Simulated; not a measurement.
# Mo2Se4, PBE: a self-consistent calculation at fixed positions

Program: an electronic-structure code (development build), plane waves with its own PAW datasets. The cell is a known structure type with other elements put in, then strained and with its atoms displaced. It was generated, and needn't be a real material.

## Input

Lengths are in Å, energies in eV and positions fractional. Keys for the starting density, mixing and convergence are left out.

```yaml
crystal:
  lattice:
    - [3.354973, -0.0008, -0.001796]
    - [-1.67818, 2.900534, 0.008081]
    - [-0.007092, 0.03275, 13.271997]
  atoms:
    - { symbol: Mo, position: [0.332642, 0.647553, 0.252472] }
    - { symbol: Mo, position: [0.675714, 0.337538, 0.751745] }
    - { symbol: Se, position: [0.336044, 0.678145, 0.619624] }
    - { symbol: Se, position: [0.669004, 0.340473, 0.120892] }
    - { symbol: Se, position: [0.341028, 0.682801, 0.879533] }
    - { symbol: Se, position: [0.663771, 0.325577, 0.381785] }
kpoints:
  mp_grid: { grid: [6, 6, 2], shift: [0.0, 0.5, 0.5] }
magnetization:
  spin_polarized: false
scf:
  occupations: { method: fermi_dirac }
  lower_state_search: "off"
hamiltonian:
  pseudopotentials: { kind: paw }
  xc: pbe
basis:
  ecutwfc: 420
```

## Result

- Free energy: -31792.1962 eV per cell, -5298.6994 eV per atom (its zero depends on the PAW datasets)
- Energy extrapolated to zero smearing: -31792.1956 eV per cell
- Valence electrons: 92
- k-points at the start of the run: 36
- Spin: not polarised

Electrons near each atom are the smooth valence density's integral over a sphere (radii in Å: Mo 1.40, Se 1.40). The spheres may overlap, only waves up to 11 Å⁻¹ are summed, and the values aren't ionic charges.

| Atom | Electrons |
|---|---|
| Mo 1 | 12.64 |
| Mo 2 | 12.66 |
| Se 3 | 15.03 |
| Se 4 | 15.04 |
| Se 5 | 15.09 |
| Se 6 | 15.07 |

Long-wave Fourier components of the smooth valence density, as its integral over the cell times exp(-iG·r), in electrons:

| h k l | d, Å | Re | Im |
|---|---|---|---|
| 0 0 1 | 13.272 | -0.30 | 0.07 |
| 0 0 2 | 6.636 | -20.5 | 0.62 |
| 0 0 3 | 4.424 | -0.53 | -0.15 |
| 0 0 4 | 3.318 | -28.9 | -0.37 |
| 1 -1 0 | 2.905 | -29.1 | -0.09 |
| 1 0 0 | 2.904 | -28.9 | 0.52 |
| 0 1 0 | 2.900 | -27.9 | 0.46 |
| 1 -1 -1 | 2.840 | 12.1 | 1.31 |
| 1 0 1 | 2.837 | 11.9 | 0.27 |
| 0 1 1 | 2.836 | -13.8 | 1.98 |
| 1 -1 1 | 2.836 | -11.1 | -1.95 |
| 1 0 -1 | 2.836 | -11.7 | 0.42 |
| 0 1 -1 | 2.830 | 13.1 | -1.24 |
| 1 -1 -2 | 2.664 | 5.16 | 0.08 |

This state isn't known to be the ground state.
